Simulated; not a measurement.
# Si2DyIr2, a composed functional: a self-consistent calculation at fixed positions

Program: an electronic-structure code (development build), plane waves with its own PAW datasets. The cell matches entry 1541047 of the Crystallography Open Database, at 0.981 times its volume per atom.

## Input

Lengths are in Å, energies in eV and positions fractional. Keys for the starting density, mixing and convergence are left out.

```yaml
crystal:
  lattice:
    - [-2.00973972, 2.00973972, 4.92224757]
    - [2.00973972, -2.00973972, 4.92224757]
    - [2.00973972, 2.00973972, -4.92224757]
  atoms:
    - { symbol: Si, position: [0.375, 0.375, 0.0] }
    - { symbol: Si, position: [0.625, 0.625, 0.0] }
    - { symbol: Dy, position: [0.0, 0.0, 0.0] }
    - { symbol: Ir, position: [0.75, 0.25, 0.5] }
    - { symbol: Ir, position: [0.25, 0.75, 0.5] }
kpoints:
  mp_grid: { grid: [5, 5, 6], shift: [0.5, 0.5, 0.5] }
magnetization:
  spin_polarized: false
scf:
  occupations: { method: cold, width: 0.1636 }
  lower_state_search: "off"
hamiltonian:
  pseudopotentials: { kind: paw }
  xc:
    exchange: { pbe: { weight: 1.0, kappa: 0.989, mu: 0.18 } }
    correlation: pbe
basis:
  ecutwfc: 420
```

## Result

- Free energy: -35575.6387 eV per cell, -7115.1277 eV per atom (its zero depends on the PAW datasets)
- Energy extrapolated to zero smearing: -35575.5917 eV per cell
- Valence electrons: 62
- k-points at the start of the run: 45
- Spin: not polarised

Electrons near each atom are the smooth valence density's integral over a sphere (radii in Å: Si 1.40, Dy 1.40, Ir 1.40). The spheres may overlap, only waves up to 11 Å⁻¹ are summed, and the values aren't ionic charges.

| Atom | Electrons |
|---|---|
| Si 1 | 4.22 |
| Si 2 | 4.22 |
| Dy 3 | 17.94 |
| Ir 4 | 16.40 |
| Ir 5 | 16.40 |

Long-wave Fourier components of the smooth valence density, as its integral over the cell times exp(-iG·r), in electrons:

| h k l | d, Å | Re | Im |
|---|---|---|---|
| 1 1 -1 | 4.922 | -11.2 | 0.00 |
| 1 0 -1 | 3.721 | 12.0 | 0.00 |
| 0 1 0 | 3.721 | 12.0 | 0.00 |
| 0 1 -1 | 3.721 | 12.0 | 0.00 |
| 1 0 0 | 3.721 | 12.0 | 0.00 |
| 1 -1 0 | 2.842 | -4.89 | 0.00 |
| 0 0 1 | 2.842 | -4.89 | 0.00 |
| 1 2 -2 | 2.542 | 11.9 | 0.00 |
| 2 1 -2 | 2.542 | 11.9 | 0.00 |
| 2 1 -1 | 2.542 | 11.9 | 0.00 |
| 1 2 -1 | 2.542 | 11.9 | 0.00 |
| 0 2 -1 | 2.461 | 26.5 | 0.00 |
| 1 1 -2 | 2.461 | 26.5 | 0.00 |
| 2 0 -1 | 2.461 | 26.5 | 0.00 |

This state isn't known to be the ground state.
